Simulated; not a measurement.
# Pr2Nd2Se6, r2SCAN: a self-consistent calculation at fixed positions

Program: an electronic-structure code (development build), plane waves with its own PAW datasets. The cell is a known structure type with other elements put in, at an estimated volume. It was generated, and needn't be a real material.

## Input

Lengths are in Å, energies in eV and positions fractional. Keys for the starting density, mixing and convergence are left out.

```yaml
crystal:
  lattice:
    - [4.119583, 0.0, 0.0]
    - [2.059791, -6.683574, 0.0]
    - [0.0, 0.0, -10.146731]
  atoms:
    - { symbol: Pr, position: [0.74823, 0.50354, 0.75] }
    - { symbol: Pr, position: [0.25177, 0.49646, 0.25] }
    - { symbol: Nd, position: [0.0, 0.0, 0.0] }
    - { symbol: Nd, position: [0.0, 0.0, 0.5] }
    - { symbol: Se, position: [0.35622, 0.28756, 0.93766] }
    - { symbol: Se, position: [0.64378, 0.71244, 0.43766] }
    - { symbol: Se, position: [0.64378, 0.71244, 0.06234] }
    - { symbol: Se, position: [0.35622, 0.28756, 0.56234] }
    - { symbol: Se, position: [0.08646, 0.82708, 0.75] }
    - { symbol: Se, position: [0.91354, 0.17292, 0.25] }
kpoints:
  mp_grid: { grid: [5, 3, 2], shift: [0.0, 0.5, 0.5] }
magnetization:
  spin_polarized: false
scf:
  occupations: { method: fermi_dirac }
hamiltonian:
  pseudopotentials: { kind: paw }
  xc: r2scan
basis:
  ecutwfc: 500
```

## Result

- Free energy: -61469.3596 eV per cell, -6146.9360 eV per atom (its zero depends on the PAW datasets)
- Energy extrapolated to zero smearing: -61468.6429 eV per cell
- Valence electrons: 150
- k-points at the start of the run: 15 (the crystal's symmetry wasn't imposed)
- Spin: not polarised

Electrons near each atom are the smooth valence density's integral over a sphere (radii in Å: Pr 1.40, Nd 1.40, Se 1.40). The spheres may overlap, only waves up to 11 Å⁻¹ are summed, and the values aren't ionic charges.

| Atom | Electrons |
|---|---|
| Pr 1 | 10.28 |
| Pr 2 | 10.28 |
| Nd 3 | 11.51 |
| Nd 4 | 11.51 |
| Se 5 | 15.11 |
| Se 6 | 15.11 |
| Se 7 | 15.11 |
| Se 8 | 15.11 |
| Se 9 | 15.20 |
| Se 10 | 15.20 |

Long-wave Fourier components of the smooth valence density, as its integral over the cell times exp(-iG·r), in electrons:

| h k l | d, Å | Re | Im |
|---|---|---|---|
| 0 1 0 | 6.684 | 2.11 | 0.00 |
| 0 1 1 | 5.582 | -4.52 | 0.00 |
| 0 1 -1 | 5.582 | 4.52 | 0.00 |
| 0 0 2 | 5.073 | 13.7 | 0.00 |
| 0 1 2 | 4.041 | 12.5 | 0.00 |
| 0 1 -2 | 4.041 | 12.5 | 0.00 |
| 1 0 0 | 3.937 | 7.19 | 0.00 |
| 1 1 0 | 3.937 | 7.19 | 0.00 |
| 1 0 1 | 3.670 | 13.4 | 0.00 |
| 1 0 -1 | 3.670 | -13.4 | 0.00 |
| 1 1 1 | 3.670 | -13.4 | 0.00 |
| 1 1 -1 | 3.670 | 13.4 | 0.00 |
| 0 2 0 | 3.342 | -27.4 | 0.00 |
| 0 2 1 | 3.174 | -26.0 | 0.00 |

This state isn't known to be the ground state.
